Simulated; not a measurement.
# P2K3NaBe, r2SCAN: a self-consistent calculation at fixed positions

Program: an electronic-structure code (development build), plane waves with its own PAW datasets. The cell is a crystal's, with a point defect. It was generated, and needn't be a real material.

## Input

Lengths are in Å, energies in eV and positions fractional. Keys for the starting density, mixing and convergence are left out.

```yaml
crystal:
  lattice:
    - [5.425748, 0.143618, -0.100317]
    - [-2.588497, 4.80226, 0.135642]
    - [-0.23331, -3.101396, 8.167391]
  atoms:
    - { symbol: P, position: [0.075977, 0.158106, 0.241197] }
    - { symbol: P, position: [0.92147, 0.847205, 0.767062] }
    - { symbol: K, position: [0.372964, 0.747131, 0.129154] }
    - { symbol: K, position: [0.614316, 0.253246, 0.871659] }
    - { symbol: Na, position: [0.207834, 0.410624, 0.625768] }
    - { symbol: K, position: [0.783872, 0.585775, 0.375626] }
    - { symbol: Be, position: [0.992742, 0.998339, 0.998943] }
kpoints:
  mp_grid: { grid: [4, 4, 3], shift: [0.0, 0.0, 0.5] }
magnetization:
  spin_polarized: false
scf:
  occupations: { method: fermi_dirac }
  lower_state_search: "off"
hamiltonian:
  pseudopotentials: { kind: paw }
  xc: r2scan
basis:
  ecutwfc: 500
```

## Result

- Free energy: -7730.9699 eV per cell, -1104.4243 eV per atom (its zero depends on the PAW datasets)
- Energy extrapolated to zero smearing: -7730.9698 eV per cell
- Valence electrons: 48
- k-points at the start of the run: 26
- Spin: not polarised

Electrons near each atom are the smooth valence density's integral over a sphere (radii in Å: P 1.39, K 1.40, Na 1.40, Be 1.31). The spheres may overlap, only waves up to 11 Å⁻¹ are summed, and the values aren't ionic charges.

| Atom | Electrons |
|---|---|
| P 1 | 4.47 |
| P 2 | 4.50 |
| K 3 | 7.85 |
| K 4 | 7.84 |
| Na 5 | 8.14 |
| K 6 | 7.84 |
| Be 7 | 2.29 |

Long-wave Fourier components of the smooth valence density, as its integral over the cell times exp(-iG·r), in electrons:

| h k l | d, Å | Re | Im |
|---|---|---|---|
| 0 0 1 | 8.216 | 1.94 | 0.23 |
| 0 1 -1 | 4.741 | 0.95 | 0.93 |
| 1 0 0 | 4.739 | 1.29 | -1.03 |
| 1 -1 0 | 4.593 | 2.78 | 0.75 |
| 0 1 0 | 4.585 | -7.29 | -0.66 |
| 1 0 -1 | 4.532 | -7.31 | 0.27 |
| 1 -1 1 | 4.265 | -6.89 | -0.51 |
| 0 0 2 | 4.108 | -6.01 | -0.71 |
| 1 -1 -1 | 3.794 | -7.36 | -1.52 |
| 1 0 1 | 3.779 | -6.49 | 0.77 |
| 0 1 -2 | 3.752 | -6.49 | -0.99 |
| 0 1 1 | 3.529 | 17.4 | -0.07 |
| 1 0 -2 | 3.482 | 17.4 | 0.90 |
| 1 -1 2 | 3.294 | 17.4 | 0.06 |

This state isn't known to be the ground state.
